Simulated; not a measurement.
# YK3F6, r2SCAN0: a self-consistent calculation at fixed positions

Program: an electronic-structure code (development build), plane waves with its own PAW datasets. The cell is a known structure type with other elements put in, at an estimated volume. It was generated, and needn't be a real material.

## Input

Lengths are in Å, energies in eV and positions fractional. Keys for the starting density, mixing and convergence are left out.

```yaml
crystal:
  lattice:
    - [0.0, 6.757463, 0.0]
    - [6.757463, 0.0, 0.0]
    - [3.378731, 3.378731, -4.795935]
  atoms:
    - { symbol: "Y", position: [0.0, 0.0, 0.0] }
    - { symbol: K, position: [0.5, 0.5, 0.0] }
    - { symbol: F, position: [0.0, 0.29, 0.0] }
    - { symbol: F, position: [0.29, 0.0, 0.0] }
    - { symbol: F, position: [0.0, 0.71, 0.0] }
    - { symbol: F, position: [0.71, 0.0, 0.0] }
    - { symbol: F, position: [0.21, 0.21, 0.58] }
    - { symbol: F, position: [0.79, 0.79, 0.42] }
    - { symbol: K, position: [0.75, 0.25, 0.5] }
    - { symbol: K, position: [0.25, 0.75, 0.5] }
kpoints:
  mp_grid: { grid: [2, 2, 2], shift: [0, 0, 0] }
magnetization:
  spin_polarized: false
scf:
  occupations: { method: fermi_dirac }
hamiltonian:
  pseudopotentials: { kind: paw }
  xc: r2scan0
basis:
  ecutwfc: 500
```

## Result

The hybrid ran on the mesh above. Its free energy and density were then corrected to a 3×3×4 mesh, by adding the change that an r2SCAN run showed between the two meshes.

- Free energy: -13357.4191 eV per cell, -1335.7419 eV per atom (its zero depends on the PAW datasets)
- Valence electrons: 80
- k-points at the start of the run: 4
- Spin: not polarised

Electrons near each atom are the smooth valence density's integral over a sphere (radii in Å: Y 1.40, K 1.40, F 0.96). The spheres may overlap, only waves up to 11 Å⁻¹ are summed, and the values aren't ionic charges.

| Atom | Electrons |
|---|---|
| Y 1 | 10.07 |
| K 2 | 7.77 |
| F 3 | 6.83 |
| F 4 | 6.83 |
| F 5 | 6.83 |
| F 6 | 6.83 |
| F 7 | 6.80 |
| F 8 | 6.80 |
| K 9 | 7.79 |
| K 10 | 7.79 |

Long-wave Fourier components of the smooth valence density, as the integral over the cell of the density times exp(-iG·r), in electrons:

| h k l | d, Å | Re | Im |
|---|---|---|---|
| 0 1 0 | 5.524 | 14.7 | 0.00 |
| 1 0 0 | 5.524 | 14.7 | 0.00 |
| 0 1 1 | 5.524 | 14.7 | 0.00 |
| 1 0 1 | 5.524 | 14.7 | 0.00 |
| 0 0 1 | 4.796 | 15.8 | 0.00 |
| 1 1 1 | 4.778 | 7.43 | 0.00 |
| 1 -1 0 | 4.778 | 7.43 | 0.00 |
| 1 1 0 | 3.385 | 6.30 | 0.00 |
| 1 -1 1 | 3.385 | 6.30 | 0.00 |
| 1 -1 -1 | 3.385 | 6.30 | 0.00 |
| 1 1 2 | 3.385 | 6.30 | 0.00 |
| 0 2 1 | 3.379 | 36.2 | 0.00 |
| 2 0 1 | 3.379 | 36.2 | 0.00 |
| 0 1 -1 | 2.890 | 0.99 | 0.00 |

This state isn't known to be the ground state.
